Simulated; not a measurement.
# YH2, a composed functional: a self-consistent calculation at fixed positions

Program: an electronic-structure code (development build), plane waves with its own PAW datasets. The cell is a known structure type with other elements put in, at an estimated volume. It was generated, and needn't be a real material.

## Input

Lengths are in Å, energies in eV and positions fractional. Keys for the starting density, mixing and convergence are left out.

```yaml
crystal:
  lattice:
    - [0.0, 2.572965, 2.572965]
    - [2.572965, 0.0, 2.572965]
    - [2.572965, 2.572965, 0.0]
  atoms:
    - { symbol: "Y", position: [0.0, 0.0, 0.0] }
    - { symbol: H, position: [0.25, 0.25, 0.25] }
    - { symbol: H, position: [0.75, 0.75, 0.75] }
kpoints:
  mp_grid: { grid: [6, 6, 6], shift: [0.0, 0.0, 0.0] }
magnetization:
  spin_polarized: false
scf:
  occupations: { method: fermi_dirac }
  lower_state_search: "off"
hamiltonian:
  pseudopotentials: { kind: paw }
  xc: { exchange: { rpw86: 0.77, rpbe: 0.23 }, correlation: lyp }
basis:
  ecutwfc: 420
```

## Result

- Free energy: -3912.7974 eV per cell, -1304.2658 eV per atom (its zero depends on the PAW datasets)
- Energy extrapolated to zero smearing: -3912.7879 eV per cell
- Valence electrons: 13
- k-points at the start of the run: 16
- Spin: not polarised

Electrons near each atom are the smooth valence density's integral over a sphere (radii in Å: Y 1.40, H 0.66). The spheres may overlap, only waves up to 11 Å⁻¹ are summed, and the values aren't ionic charges.

| Atom | Electrons |
|---|---|
| Y 1 | 8.94 |
| H 2 | 0.74 |
| H 3 | 0.74 |

Long-wave Fourier components of the smooth valence density, as its integral over the cell times exp(-iG·r), in electrons:

| h k l | d, Å | Re | Im |
|---|---|---|---|
| 0 0 1 | 2.971 | 5.18 | 0.00 |
| 0 1 0 | 2.971 | 5.18 | 0.00 |
| 1 0 0 | 2.971 | 5.18 | 0.00 |
| 1 1 1 | 2.971 | 5.18 | 0.00 |
| 0 1 1 | 2.573 | 2.96 | 0.00 |
| 1 0 1 | 2.573 | 2.96 | 0.00 |
| 1 1 0 | 2.573 | 2.96 | 0.00 |
| 0 1 -1 | 1.819 | 3.23 | 0.00 |
| 1 0 -1 | 1.819 | 3.23 | 0.00 |
| 1 1 2 | 1.819 | 3.23 | 0.00 |
| 1 2 1 | 1.819 | 3.23 | 0.00 |
| 1 -1 0 | 1.819 | 3.23 | 0.00 |
| 2 1 1 | 1.819 | 3.23 | 0.00 |
| 0 1 2 | 1.552 | 1.42 | 0.00 |

This state isn't known to be the ground state.
